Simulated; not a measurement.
# Ba3C2O8, a composed functional: a self-consistent calculation at fixed positions

Program: an electronic-structure code (development build), plane waves with its own PAW datasets. The cell is a known structure type with other elements put in, at an estimated volume. It was generated, and needn't be a real material.

## Input

Lengths are in Å, energies in eV and positions fractional. Keys for the starting density, mixing and convergence are left out.

```yaml
crystal:
  lattice:
    - [5.644909, 0.0, 0.0]
    - [-2.822454, 4.888639, 0.0]
    - [-2.822454, 1.629546, 7.005219]
  atoms:
    - { symbol: Ba, position: [0.0, 0.0, 0.0] }
    - { symbol: Ba, position: [0.20592, 0.79408, 0.61776] }
    - { symbol: Ba, position: [0.79408, 0.20592, 0.38224] }
    - { symbol: C, position: [0.40704, 0.59296, 0.22112] }
    - { symbol: C, position: [0.59296, 0.40704, 0.77888] }
    - { symbol: O, position: [0.72703, 0.27297, 0.69613] }
    - { symbol: O, position: [0.72703, 0.75793, 0.69613] }
    - { symbol: O, position: [0.24207, 0.27297, 0.69613] }
    - { symbol: O, position: [0.27297, 0.72703, 0.30387] }
    - { symbol: O, position: [0.75793, 0.72703, 0.30387] }
    - { symbol: O, position: [0.27297, 0.24207, 0.30387] }
    - { symbol: O, position: [0.32872, 0.67128, 0.98616] }
    - { symbol: O, position: [0.67128, 0.32872, 0.01384] }
kpoints:
  mp_grid: { grid: [4, 4, 3], shift: [0.5, 0.5, 0.5] }
magnetization:
  spin_polarized: false
scf:
  occupations: { method: fermi_dirac }
  lower_state_search: "off"
hamiltonian:
  pseudopotentials: { kind: paw }
  xc: { exchange: r2scan, correlation: pbe }
basis:
  ecutwfc: 500
```

## Result

- Free energy: -22940.7732 eV per cell, -1764.6749 eV per atom (its zero depends on the PAW datasets)
- Energy extrapolated to zero smearing: -22940.5470 eV per cell
- Valence electrons: 86
- k-points at the start of the run: 16
- Spin: not polarised

Electrons near each atom are the smooth valence density's integral over a sphere (radii in Å: Ba 1.40, C 1.06, O 0.95). The spheres may overlap, only waves up to 11 Å⁻¹ are summed, and the values aren't ionic charges.

| Atom | Electrons |
|---|---|
| Ba 1 | 7.36 |
| Ba 2 | 7.38 |
| Ba 3 | 7.38 |
| C 4 | 3.54 |
| C 5 | 3.54 |
| O 6 | 5.57 |
| O 7 | 5.57 |
| O 8 | 5.57 |
| O 9 | 5.57 |
| O 10 | 5.57 |
| O 11 | 5.57 |
| O 12 | 5.53 |
| O 13 | 5.53 |

Long-wave Fourier components of the smooth valence density, as its integral over the cell times exp(-iG·r), in electrons:

| h k l | d, Å | Re | Im |
|---|---|---|---|
| 0 0 1 | 7.005 | -2.51 | 0.00 |
| 0 1 0 | 4.761 | -3.01 | 0.00 |
| 1 -1 -1 | 4.761 | -3.01 | 0.00 |
| 1 0 0 | 4.761 | -3.01 | 0.00 |
| 0 1 1 | 4.432 | 3.01 | 0.00 |
| 1 -1 0 | 4.432 | 3.01 | 0.00 |
| 1 0 -1 | 4.432 | 3.01 | 0.00 |
| 0 1 -1 | 3.579 | -6.76 | 0.00 |
| 1 -1 -2 | 3.579 | -6.76 | 0.00 |
| 1 0 1 | 3.579 | -6.76 | 0.00 |
| 0 0 2 | 3.503 | -12.2 | 0.00 |
| 1 0 -2 | 3.187 | 5.56 | 0.00 |
| 1 -1 1 | 3.187 | 5.56 | 0.00 |
| 0 1 2 | 3.187 | 5.56 | 0.00 |

This state isn't known to be the ground state.
